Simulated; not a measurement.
# Ba2Nd2B2F8, PBE: a self-consistent calculation at fixed positions

Program: an electronic-structure code (development build), plane waves with its own PAW datasets. The cell is a known structure type with other elements put in, at an estimated volume. It was generated, and needn't be a real material.

## Input

Lengths are in Å, energies in eV and positions fractional. Keys for the starting density, mixing and convergence are left out.

```yaml
crystal:
  lattice:
    - [5.284866, 0.0, 0.0]
    - [0.0, 9.452712, 0.0]
    - [0.0, 0.0, 4.785493]
  atoms:
    - { symbol: Ba, position: [0.0, 0.70204, 0.9777] }
    - { symbol: Ba, position: [0.5, 0.29796, 0.4777] }
    - { symbol: Nd, position: [0.5, 0.51853, 0.9849] }
    - { symbol: Nd, position: [0.0, 0.48147, 0.4849] }
    - { symbol: B, position: [0.5, 0.8673, 0.403] }
    - { symbol: B, position: [0.0, 0.1327, 0.903] }
    - { symbol: F, position: [0.5, 0.8561, 0.1041] }
    - { symbol: F, position: [0.0, 0.1439, 0.6041] }
    - { symbol: F, position: [0.2811, 0.7988, 0.468] }
    - { symbol: F, position: [0.2189, 0.2012, 0.968] }
    - { symbol: F, position: [0.7189, 0.7988, 0.468] }
    - { symbol: F, position: [0.7811, 0.2012, 0.968] }
    - { symbol: F, position: [0.5, 0.0085, 0.477] }
    - { symbol: F, position: [0.0, 0.9915, 0.977] }
kpoints:
  mp_grid: { grid: [4, 2, 4], shift: [0.5, 0.5, 0.0] }
magnetization:
  spin_polarized: false
scf:
  occupations: { method: fermi_dirac, width: 0.0113 }
  lower_state_search: "off"
hamiltonian:
  pseudopotentials: { kind: paw }
  xc: pbe
basis:
  ecutwfc: 420
```

## Result

- Free energy: -33342.6957 eV per cell, -2381.6211 eV per atom (its zero depends on the PAW datasets)
- Energy extrapolated to zero smearing: -33342.6866 eV per cell
- Valence electrons: 110
- k-points at the start of the run: 6
- Spin: not polarised

Electrons near each atom are the smooth valence density's integral over a sphere (radii in Å: Ba 1.40, Nd 1.40, B 1.15, F 0.96). The spheres may overlap, only waves up to 11 Å⁻¹ are summed, and the values aren't ionic charges.

| Atom | Electrons |
|---|---|
| Ba 1 | 7.54 |
| Ba 2 | 7.54 |
| Nd 3 | 11.77 |
| Nd 4 | 11.77 |
| B 5 | 6.43 |
| B 6 | 6.43 |
| F 7 | 6.83 |
| F 8 | 6.83 |
| F 9 | 6.87 |
| F 10 | 6.87 |
| F 11 | 6.87 |
| F 12 | 6.87 |
| F 13 | 6.85 |
| F 14 | 6.85 |

Long-wave Fourier components of the smooth valence density, as its integral over the cell times exp(-iG·r), in electrons:

| h k l | d, Å | Re | Im |
|---|---|---|---|
| 0 1 0 | 9.453 | 3.24 | 0.00 |
| 0 2 0 | 4.726 | -1.46 | 0.00 |
| 1 1 0 | 4.613 | 0.00 | -7.51 |
| 1 -1 0 | 4.613 | 0.00 | 7.51 |
| 0 1 1 | 4.269 | 10.4 | -4.16 |
| 0 1 -1 | 4.269 | -10.4 | -4.16 |
| 1 0 1 | 3.547 | 2.47 | 11.2 |
| 1 0 -1 | 3.547 | 2.47 | -11.2 |
| 1 2 0 | 3.523 | 0.00 | -16.9 |
| 1 -2 0 | 3.523 | 0.00 | 16.9 |
| 0 2 1 | 3.363 | 11.8 | -13.1 |
| 0 2 -1 | 3.363 | -11.8 | -13.1 |
| 1 1 1 | 3.321 | 20.4 | 8.25 |
| 1 1 -1 | 3.321 | 20.4 | -8.25 |

This state isn't known to be the ground state.
